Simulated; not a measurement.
# TeRh3O6, a composed functional: a self-consistent calculation at fixed positions

Program: an electronic-structure code (development build), plane waves with its own PAW datasets. The cell is a known structure type with other elements put in, at an estimated volume. It was generated, and needn't be a real material.

## Input

Lengths are in Å, energies in eV and positions fractional. Keys for the starting density, mixing and convergence are left out.

```yaml
crystal:
  lattice:
    - [2.583267, 4.474346, 0.0]
    - [-2.583267, 4.474346, 0.0]
    - [-2.583267, 1.491445, 4.640951]
  atoms:
    - { symbol: Te, position: [0.70847, 0.58306, 0.12551] }
    - { symbol: Rh, position: [0.50655, 0.9869, 0.51975] }
    - { symbol: Rh, position: [0.2144, 0.5712, 0.6432] }
    - { symbol: Rh, position: [0.01272, 0.97456, 0.03806] }
    - { symbol: O, position: [0.9143, 0.4711, 0.8535] }
    - { symbol: O, position: [0.6146, 0.0608, 0.8535] }
    - { symbol: O, position: [0.3246, 0.7611, 0.8535] }
    - { symbol: O, position: [0.4383, 0.7511, 0.3359] }
    - { symbol: O, position: [0.8106, 0.1024, 0.3359] }
    - { symbol: O, position: [0.087, 0.4747, 0.3359] }
kpoints:
  mp_grid: { grid: [3, 3, 2], shift: [0, 0, 0] }
magnetization:
  spin_polarized: false
scf:
  occupations: { method: fermi_dirac, width: 0.1475 }
hamiltonian:
  pseudopotentials: { kind: paw }
  xc:
    exchange: pbe
    correlation: pbe
    exx: [{ coeff: 0.235, omega: 0.585 }, { coeff: 0.129 }]
basis:
  ecutwfc: 420
```

## Result

The hybrid ran on the mesh above. Its free energy and density were then corrected to a 4×5×4 mesh, by adding the change that a PBE run showed between the two meshes.

- Free energy: -29588.2802 eV per cell, -2958.8280 eV per atom (its zero depends on the PAW datasets)
- Valence electrons: 103
- k-points at the start of the run: 10
- Spin: not polarised

Electrons near each atom are the smooth valence density's integral over a sphere (radii in Å: Te 1.40, Rh 1.40, O 0.95). The spheres may overlap, only waves up to 11 Å⁻¹ are summed, and the values aren't ionic charges.

| Atom | Electrons |
|---|---|
| Te 1 | 15.17 |
| Rh 2 | 16.47 |
| Rh 3 | 16.41 |
| Rh 4 | 16.60 |
| O 5 | 5.79 |
| O 6 | 5.79 |
| O 7 | 5.79 |
| O 8 | 5.79 |
| O 9 | 5.79 |
| O 10 | 5.79 |

Long-wave Fourier components of the smooth valence density, as its integral over the cell times exp(-iG·r), in electrons:

| h k l | d, Å | Re | Im |
|---|---|---|---|
| 0 0 1 | 4.641 | 1.20 | -0.38 |
| 0 1 1 | 4.260 | -0.35 | -0.55 |
| 1 0 0 | 4.260 | -0.35 | -0.57 |
| 1 1 0 | 4.260 | -0.35 | 0.57 |
| 0 1 0 | 3.764 | 3.22 | 17.1 |
| 1 0 -1 | 3.764 | 3.22 | 17.1 |
| 1 1 1 | 3.764 | 3.22 | -17.1 |
| 1 1 -1 | 2.747 | 27.1 | -8.74 |
| 0 1 2 | 2.747 | 27.1 | 8.73 |
| 1 0 1 | 2.747 | 27.2 | 8.73 |
| 1 -1 -1 | 2.583 | 24.6 | -0.24 |
| 1 2 1 | 2.583 | 24.6 | -0.25 |
| 2 1 0 | 2.583 | 24.6 | 0.24 |
| 0 1 -1 | 2.364 | 0.89 | 3.18 |

This state isn't known to be the ground state.
